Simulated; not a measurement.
# ScSb, a composed functional: a self-consistent calculation at fixed positions

Program: an electronic-structure code (development build), plane waves with its own PAW datasets. The cell is a known structure type with other elements put in, at an estimated volume. It was generated, and needn't be a real material.

## Input

Lengths are in Å, energies in eV and positions fractional. Keys for the starting density, mixing and convergence are left out.

```yaml
crystal:
  lattice:
    - [0.0, 2.987258, 2.987258]
    - [2.987258, 0.0, 2.987258]
    - [2.987258, 2.987258, 0.0]
  atoms:
    - { symbol: Sc, position: [0.5, 0.5, 0.5] }
    - { symbol: Sb, position: [0.0, 0.0, 0.0] }
kpoints:
  mp_grid: { grid: [3, 3, 3], shift: [0, 0, 0] }
magnetization:
  spin_polarized: false
scf:
  occupations: { method: fermi_dirac }
hamiltonian:
  pseudopotentials: { kind: paw }
  xc:
    exchange: pbe
    correlation: pbe
    exx: { coeff: 0.337, omega: 0.261 }
basis:
  ecutwfc: 420
```

## Result

The hybrid ran on the mesh above. Its free energy and density were then corrected to a 5×5×5 mesh, by adding the change that a PBE run showed between the two meshes.

- Free energy: -8628.4826 eV per cell, -4314.2413 eV per atom (its zero depends on the PAW datasets)
- Valence electrons: 26
- k-points at the start of the run: 4
- Spin: not polarised

Electrons near each atom are the smooth valence density's integral over a sphere (radii in Å: Sc 1.40, Sb 1.40). The spheres may overlap, only waves up to 11 Å⁻¹ are summed, and the values aren't ionic charges.

| Atom | Electrons |
|---|---|
| Sc 1 | 9.29 |
| Sb 2 | 13.30 |

Long-wave Fourier components of the smooth valence density, as its integral over the cell times exp(-iG·r), in electrons:

| h k l | d, Å | Re | Im |
|---|---|---|---|
| 0 1 0 | 3.449 | 3.06 | 0.00 |
| 1 0 0 | 3.449 | 3.06 | 0.00 |
| 1 1 1 | 3.449 | 3.06 | 0.00 |
| 0 0 1 | 3.449 | 3.06 | 0.00 |
| 0 1 1 | 2.987 | 15.0 | 0.00 |
| 1 0 1 | 2.987 | 15.0 | 0.00 |
| 1 1 0 | 2.987 | 15.0 | 0.00 |
| 1 1 2 | 2.112 | 10.6 | 0.00 |
| 1 -1 0 | 2.112 | 10.6 | 0.00 |
| 0 1 -1 | 2.112 | 10.6 | 0.00 |
| 1 0 -1 | 2.112 | 10.6 | 0.00 |
| 1 2 1 | 2.112 | 10.6 | 0.00 |
| 2 1 1 | 2.112 | 10.6 | 0.00 |
| 0 2 1 | 1.801 | 1.57 | 0.00 |

This state isn't known to be the ground state.
